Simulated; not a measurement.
# Na4HgSP, PBE with spin-orbit coupling: a self-consistent calculation at fixed positions

Program: an electronic-structure code (development build), plane waves with its own PAW datasets. The cell is a crystal's, with a point defect. It was generated, and needn't be a real material.

## Input

Lengths are in Å, energies in eV and positions fractional. Keys for the starting density, mixing and convergence are left out.

```yaml
crystal:
  lattice:
    - [5.05194, 0.011897, 0.023188]
    - [-2.515667, 4.414163, -0.027623]
    - [0.032406, -2.978087, 8.493653]
  atoms:
    - { symbol: Na, position: [0.206593, 0.39772, 0.596072] }
    - { symbol: Na, position: [0.787517, 0.619907, 0.391068] }
    - { symbol: Hg, position: [0.987008, 0.900797, 0.986918] }
    - { symbol: S, position: [0.101091, 0.162003, 0.293198] }
    - { symbol: P, position: [0.913244, 0.828782, 0.698082] }
    - { symbol: Na, position: [0.435496, 0.776938, 0.169567] }
    - { symbol: Na, position: [0.633836, 0.207059, 0.803729] }
kpoints:
  mp_grid: { grid: [4, 4, 2], shift: [0.5, 0.5, 0.0] }
magnetization:
  noncollinear: true
  spin_orbit: true
scf:
  occupations: { method: fermi_dirac }
hamiltonian:
  pseudopotentials: { kind: paw_fr }
  xc: pbe
basis:
  ecutwfc: 420
```

## Result

- Free energy: -21460.5281 eV per cell, -3065.7897 eV per atom (its zero depends on the PAW datasets)
- Energy extrapolated to zero smearing: -21460.4789 eV per cell
- Valence electrons: 67
- k-points at the start of the run: 16
- Spin: spinor wavefunctions, with every site's spin moment under 0.01 μB

Electrons near each atom are the smooth valence density's integral over a sphere (radii in Å: Na 1.40, Hg 1.40, S 1.32, P 1.39). The spheres may overlap, only waves up to 11 Å⁻¹ are summed, and the values aren't ionic charges.

| Atom | Electrons |
|---|---|
| Na 1 | 8.32 |
| Na 2 | 8.29 |
| Hg 3 | 18.60 |
| S 4 | 5.25 |
| P 5 | 4.35 |
| Na 6 | 8.20 |
| Na 7 | 8.27 |

Long-wave Fourier components of the smooth valence density, as its integral over the cell times exp(-iG·r), in electrons:

| h k l | d, Å | Re | Im |
|---|---|---|---|
| 0 0 1 | 8.482 | 9.04 | 0.66 |
| 0 1 -1 | 4.360 | 9.91 | 8.98 |
| 1 0 0 | 4.334 | 13.7 | 3.17 |
| 1 -1 0 | 4.305 | 15.7 | -4.73 |
| 0 0 2 | 4.241 | 3.63 | 1.41 |
| 0 1 0 | 4.166 | 7.95 | 9.03 |
| 1 -1 1 | 4.154 | 6.17 | -10.2 |
| 1 0 -1 | 4.149 | 8.74 | 0.23 |
| 0 1 -2 | 3.643 | 0.54 | 7.62 |
| 1 0 1 | 3.623 | 2.55 | 3.76 |
| 1 -1 -1 | 3.587 | -1.84 | -2.64 |
| 1 -1 2 | 3.338 | 34.4 | -4.07 |
| 0 1 1 | 3.325 | 32.3 | 9.87 |
| 1 0 -2 | 3.319 | 34.4 | -6.50 |

This state isn't known to be the ground state.
